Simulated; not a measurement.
# SbTm, HSE06: a self-consistent calculation at fixed positions

Program: an electronic-structure code (development build), plane waves with its own PAW datasets. The cell matches entry 1537608 of the Crystallography Open Database, at 1.021 times its volume per atom.

## Input

Lengths are in Å, energies in eV and positions fractional. Keys for the starting density, mixing and convergence are left out.

```yaml
crystal:
  lattice:
    - [0.0, 3.11620104, 3.11620104]
    - [3.11620104, 0.0, 3.11620104]
    - [3.11620104, 3.11620104, 0.0]
  atoms:
    - { symbol: Sb, position: [0.0, 0.0, 0.0] }
    - { symbol: Tm, position: [0.5, 0.5, 0.5], spin: 1.4 }
  symmetry: { detect: false, time_reversal: true }
kpoints:
  mp_grid: { grid: [3, 3, 3], shift: [0, 0, 0] }
magnetization:
  spin_polarized: true
scf:
  occupations: { method: fermi_dirac }
hamiltonian:
  pseudopotentials: { kind: paw }
  xc: hse06
basis:
  ecutwfc: 420
```

## Result

The hybrid ran on the mesh above. Its free energy and density were then corrected to a 5×5×5 mesh, by adding the change that a PBE run showed between the two meshes.

- Free energy: -19401.7083 eV per cell, -9700.8541 eV per atom (its zero depends on the PAW datasets)
- Valence electrons: 38
- k-points at the start of the run: 14
- Spin: collinear
- Total spin moment of the cell: about 2.0 μB

Electrons near each atom are the smooth valence density's integral over a sphere (radii in Å: Sb 1.40, Tm 1.40). The spheres may overlap, only waves up to 11 Å⁻¹ are summed, and the values aren't ionic charges. The spin moments are the program's own, from other spheres that don't overlap.

| Atom | Electrons | Spin moment, μB |
|---|---|---|
| Sb 1 | 13.31 | -0.04 |
| Tm 2 | 20.54 | 2.00 |

Long-wave Fourier components of the smooth valence density, as its integral over the cell times exp(-iG·r), in electrons:

| h k l | d, Å | Re | Im |
|---|---|---|---|
| 0 1 0 | 3.598 | -6.77 | 0.00 |
| 1 0 0 | 3.598 | -6.77 | 0.00 |
| 0 0 1 | 3.598 | -6.77 | 0.00 |
| 1 1 1 | 3.598 | -6.77 | 0.00 |
| 0 1 1 | 3.116 | 25.0 | 0.00 |
| 1 0 1 | 3.116 | 25.0 | 0.00 |
| 1 1 0 | 3.116 | 25.0 | 0.00 |
| 1 -1 0 | 2.204 | 19.0 | 0.00 |
| 0 1 -1 | 2.204 | 19.0 | 0.00 |
| 1 0 -1 | 2.204 | 19.0 | 0.00 |
| 1 2 1 | 2.204 | 19.0 | 0.00 |
| 2 1 1 | 2.204 | 19.0 | 0.00 |
| 1 1 2 | 2.204 | 19.0 | 0.00 |
| 0 2 1 | 1.879 | -5.46 | 0.00 |

This state isn't known to be the ground state. A hybrid can settle in a wrong state on a partly filled d or f shell, so these values are doubtful.
